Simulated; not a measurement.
# Ru2F4, a composed functional: a self-consistent calculation at fixed positions

Program: an electronic-structure code (development build), plane waves with its own PAW datasets. The cell is a known structure type with other elements put in, at an estimated volume. It was generated, and needn't be a real material.

## Input

Lengths are in Å, energies in eV and positions fractional. Keys for the starting density, mixing and convergence are left out.

```yaml
crystal:
  lattice:
    - [4.765351, 0.0, 0.0]
    - [0.0, 4.765351, 0.0]
    - [0.0, 0.0, 3.227175]
  atoms:
    - { symbol: Ru, position: [0.0, 0.0, 0.0], spin: -2.0 }
    - { symbol: Ru, position: [0.5, 0.5, 0.5], spin: 2.0 }
    - { symbol: F, position: [0.306, 0.306, 0.0] }
    - { symbol: F, position: [0.194, 0.806, 0.5] }
    - { symbol: F, position: [0.694, 0.694, 0.0] }
    - { symbol: F, position: [0.806, 0.194, 0.5] }
kpoints:
  mp_grid: { grid: [4, 4, 6], shift: [0, 0, 0] }
magnetization:
  spin_polarized: true
scf:
  occupations: { method: fermi_dirac, width: 0.0561 }
hamiltonian:
  pseudopotentials: { kind: paw }
  xc:
    exchange: pbe
    correlation: pbe
    exx: { coeff: 0.358, omega: 0.223 }
total_charge: 1
basis:
  ecutwfc: 420
```

## Result

- Free energy: -15002.0963 eV per cell, -2500.3494 eV per atom (its zero depends on the PAW datasets)
- Energy extrapolated to zero smearing: -15002.0963 eV per cell
- Valence electrons: 59
- k-points at the start of the run: 28
- Spin: collinear
- Total spin moment of the cell: about 1.0 μB

Electrons near each atom are the smooth valence density's integral over a sphere (radii in Å: Ru 1.40, F 0.96). The spheres may overlap, only waves up to 11 Å⁻¹ are summed, and the values aren't ionic charges. The spin moments are the program's own, from other spheres that don't overlap.

| Atom | Electrons | Spin moment, μB |
|---|---|---|
| Ru 1 | 14.98 | 0.01 |
| Ru 2 | 14.70 | 0.70 |
| F 3 | 6.76 | 0.00 |
| F 4 | 6.77 | 0.02 |
| F 5 | 6.76 | 0.00 |
| F 6 | 6.77 | 0.02 |

Long-wave Fourier components of the smooth valence density, as its integral over the cell times exp(-iG·r), in electrons:

| h k l | d, Å | Re | Im |
|---|---|---|---|
| 0 1 0 | 4.765 | 0.20 | 0.00 |
| 1 0 0 | 4.765 | 0.20 | 0.00 |
| 1 1 0 | 3.370 | 23.5 | 0.00 |
| 1 -1 0 | 3.370 | 23.4 | 0.00 |
| 0 0 1 | 3.227 | 0.28 | 0.00 |
| 0 1 1 | 2.672 | 10.0 | 0.00 |
| 0 1 -1 | 2.672 | 10.0 | 0.00 |
| 1 0 1 | 2.672 | 10.0 | 0.00 |
| 1 0 -1 | 2.672 | 10.0 | 0.00 |
| 0 2 0 | 2.383 | 0.80 | 0.00 |
| 2 0 0 | 2.383 | 0.80 | 0.00 |
| 1 1 1 | 2.331 | -16.0 | 0.00 |
| 1 1 -1 | 2.331 | -16.0 | 0.00 |
| 1 -1 1 | 2.331 | 16.2 | 0.00 |

This state isn't known to be the ground state.
